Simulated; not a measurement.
# Cd4Tl4Na4, r2SCAN: a self-consistent calculation at fixed positions

Program: an electronic-structure code (development build), plane waves with its own PAW datasets. The cell is a known structure type with other elements put in, at an estimated volume. It was generated, and needn't be a real material.

## Input

Lengths are in Å, energies in eV and positions fractional. Keys for the starting density, mixing and convergence are left out.

```yaml
crystal:
  lattice:
    - [7.666971, 0.0, 0.0]
    - [0.0, 4.520625, 0.0]
    - [0.0, 0.0, 8.877816]
  atoms:
    - { symbol: Cd, position: [0.14035, 0.25, 0.06277] }
    - { symbol: Cd, position: [0.35965, 0.75, 0.56277] }
    - { symbol: Cd, position: [0.64035, 0.25, 0.43723] }
    - { symbol: Cd, position: [0.85965, 0.75, 0.93723] }
    - { symbol: Tl, position: [0.2651, 0.25, 0.37271] }
    - { symbol: Tl, position: [0.2349, 0.75, 0.87271] }
    - { symbol: Tl, position: [0.7651, 0.25, 0.12729] }
    - { symbol: Tl, position: [0.7349, 0.75, 0.62729] }
    - { symbol: Na, position: [0.033, 0.25, 0.68027] }
    - { symbol: Na, position: [0.467, 0.75, 0.18027] }
    - { symbol: Na, position: [0.533, 0.25, 0.81973] }
    - { symbol: Na, position: [0.967, 0.75, 0.31973] }
kpoints:
  mp_grid: { grid: [3, 4, 2], shift: [0.5, 0.5, 0.5] }
magnetization:
  spin_polarized: false
scf:
  occupations: { method: fermi_dirac, width: 0.0547 }
  lower_state_search: "off"
hamiltonian:
  pseudopotentials: { kind: paw }
  xc: r2scan
basis:
  ecutwfc: 500
```

## Result

- Free energy: -84862.3092 eV per cell, -7071.8591 eV per atom (its zero depends on the PAW datasets)
- Energy extrapolated to zero smearing: -84862.2718 eV per cell
- Valence electrons: 168
- k-points at the start of the run: 4
- Spin: not polarised

Electrons near each atom are the smooth valence density's integral over a sphere (radii in Å: Cd 1.40, Tl 1.40, Na 1.40). The spheres may overlap, only waves up to 11 Å⁻¹ are summed, and the values aren't ionic charges.

| Atom | Electrons |
|---|---|
| Cd 1 | 18.76 |
| Cd 2 | 18.76 |
| Cd 3 | 18.76 |
| Cd 4 | 18.76 |
| Tl 5 | 11.38 |
| Tl 6 | 11.38 |
| Tl 7 | 11.38 |
| Tl 8 | 11.38 |
| Na 9 | 8.25 |
| Na 10 | 8.25 |
| Na 11 | 8.25 |
| Na 12 | 8.25 |

Long-wave Fourier components of the smooth valence density, as its integral over the cell times exp(-iG·r), in electrons:

| h k l | d, Å | Re | Im |
|---|---|---|---|
| 1 0 1 | 5.803 | 31.2 | 0.00 |
| 1 0 -1 | 5.803 | 31.2 | 0.00 |
| 0 0 2 | 4.439 | 25.8 | 0.00 |
| 0 1 1 | 4.028 | -23.4 | 0.00 |
| 0 1 -1 | 4.028 | 23.4 | 0.00 |
| 1 0 2 | 3.841 | -4.06 | 0.00 |
| 1 0 -2 | 3.841 | 4.06 | 0.00 |
| 2 0 0 | 3.833 | -19.5 | 0.00 |
| 1 1 1 | 3.566 | -17.5 | 0.00 |
| 1 1 -1 | 3.566 | -17.5 | 0.00 |
| 1 -1 1 | 3.566 | 17.5 | 0.00 |
| 1 -1 -1 | 3.566 | 17.5 | 0.00 |
| 2 0 1 | 3.519 | -7.74 | 0.00 |
| 2 0 -1 | 3.519 | 7.74 | 0.00 |

This state isn't known to be the ground state.
